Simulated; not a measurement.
# Sb4V2O10, r2SCAN: a self-consistent calculation at fixed positions

Program: an electronic-structure code (development build), plane waves with its own PAW datasets. The cell is strained, with displaced atoms. It was generated, and needn't be a real material.

## Input

Lengths are in Å, energies in eV and positions fractional. Keys for the starting density, mixing and convergence are left out.

```yaml
crystal:
  lattice:
    - [8.82679903, 2.35197882, -0.02977106]
    - [8.81936323, -2.3240674, -0.01308301]
    - [0.49734039, 0.01984076, -5.37017459]
  atoms:
    - { symbol: Sb, position: [0.87945489, 0.43942885, 0.85045234] }
    - { symbol: Sb, position: [0.55990145, 0.11859745, 0.64733656] }
    - { symbol: Sb, position: [0.11937928, 0.5594625, 0.15280182] }
    - { symbol: Sb, position: [0.44561782, 0.88037537, 0.34607242] }
    - { symbol: V, position: [0.36786093, 0.63206059, 0.7499761] }
    - { symbol: V, position: [0.63275079, 0.36868081, 0.2497921] }
    - { symbol: O, position: [0.03918444, 0.96331155, 0.74957351] }
    - { symbol: O, position: [0.9594571, 0.039305, 0.24781306] }
    - { symbol: O, position: [0.57210849, 0.56814996, 0.9822742] }
    - { symbol: O, position: [0.41966376, 0.43148779, 0.52712588] }
    - { symbol: O, position: [0.42556158, 0.42664364, 0.01746003] }
    - { symbol: O, position: [0.57215238, 0.56684504, 0.48007738] }
    - { symbol: O, position: [0.61425493, 0.79694438, 0.64647074] }
    - { symbol: O, position: [0.21354957, 0.37968913, 0.85499997] }
    - { symbol: O, position: [0.38064062, 0.20430894, 0.35313047] }
    - { symbol: O, position: [0.79468923, 0.61907641, 0.14661559] }
kpoints:
  mp_grid: { grid: [4, 4, 4], shift: [0.0, 0.0, 0.5] }
magnetization:
  spin_polarized: false
scf:
  occupations: { method: fermi_dirac }
  lower_state_search: "off"
hamiltonian:
  pseudopotentials: { kind: paw }
  xc: r2scan
basis:
  ecutwfc: 500
```

## Result

- Free energy: -37518.5163 eV per cell, -2344.9073 eV per atom (its zero depends on the PAW datasets)
- Energy extrapolated to zero smearing: -37518.4496 eV per cell
- Valence electrons: 146
- k-points at the start of the run: 32
- Spin: not polarised

Electrons near each atom are the smooth valence density's integral over a sphere (radii in Å: Sb 1.40, V 1.40, O 0.95). The spheres may overlap, only waves up to 11 Å⁻¹ are summed, and the values aren't ionic charges.

| Atom | Electrons |
|---|---|
| Sb 1 | 13.46 |
| Sb 2 | 13.61 |
| Sb 3 | 13.57 |
| Sb 4 | 13.52 |
| V 5 | 14.28 |
| V 6 | 14.28 |
| O 7 | 5.83 |
| O 8 | 5.84 |
| O 9 | 5.87 |
| O 10 | 5.86 |
| O 11 | 5.86 |
| O 12 | 5.85 |
| O 13 | 5.84 |
| O 14 | 5.86 |
| O 15 | 5.84 |
| O 16 | 5.85 |

Long-wave Fourier components of the smooth valence density, as its integral over the cell times exp(-iG·r), in electrons:

| h k l | d, Å | Re | Im |
|---|---|---|---|
| 1 1 0 | 8.784 | 6.44 | 0.46 |
| 0 0 1 | 5.369 | 0.09 | -0.21 |
| 1 1 1 | 4.787 | 0.25 | 0.42 |
| 1 0 0 | 4.521 | -32.1 | -0.03 |
| 0 1 0 | 4.516 | -31.8 | -0.32 |
| 1 1 -1 | 4.399 | 0.59 | -1.25 |
| 2 2 0 | 4.392 | 7.50 | -0.47 |
| 2 1 0 | 3.658 | 13.9 | 0.07 |
| 1 2 0 | 3.650 | 11.3 | -0.43 |
| 2 2 1 | 3.569 | -0.28 | -0.95 |
| 1 0 1 | 3.513 | 26.6 | -0.31 |
| 0 1 1 | 3.486 | -25.8 | -0.22 |
| 0 1 -1 | 3.426 | -23.4 | -0.01 |
| 1 0 -1 | 3.406 | 22.4 | 0.26 |

This state isn't known to be the ground state.
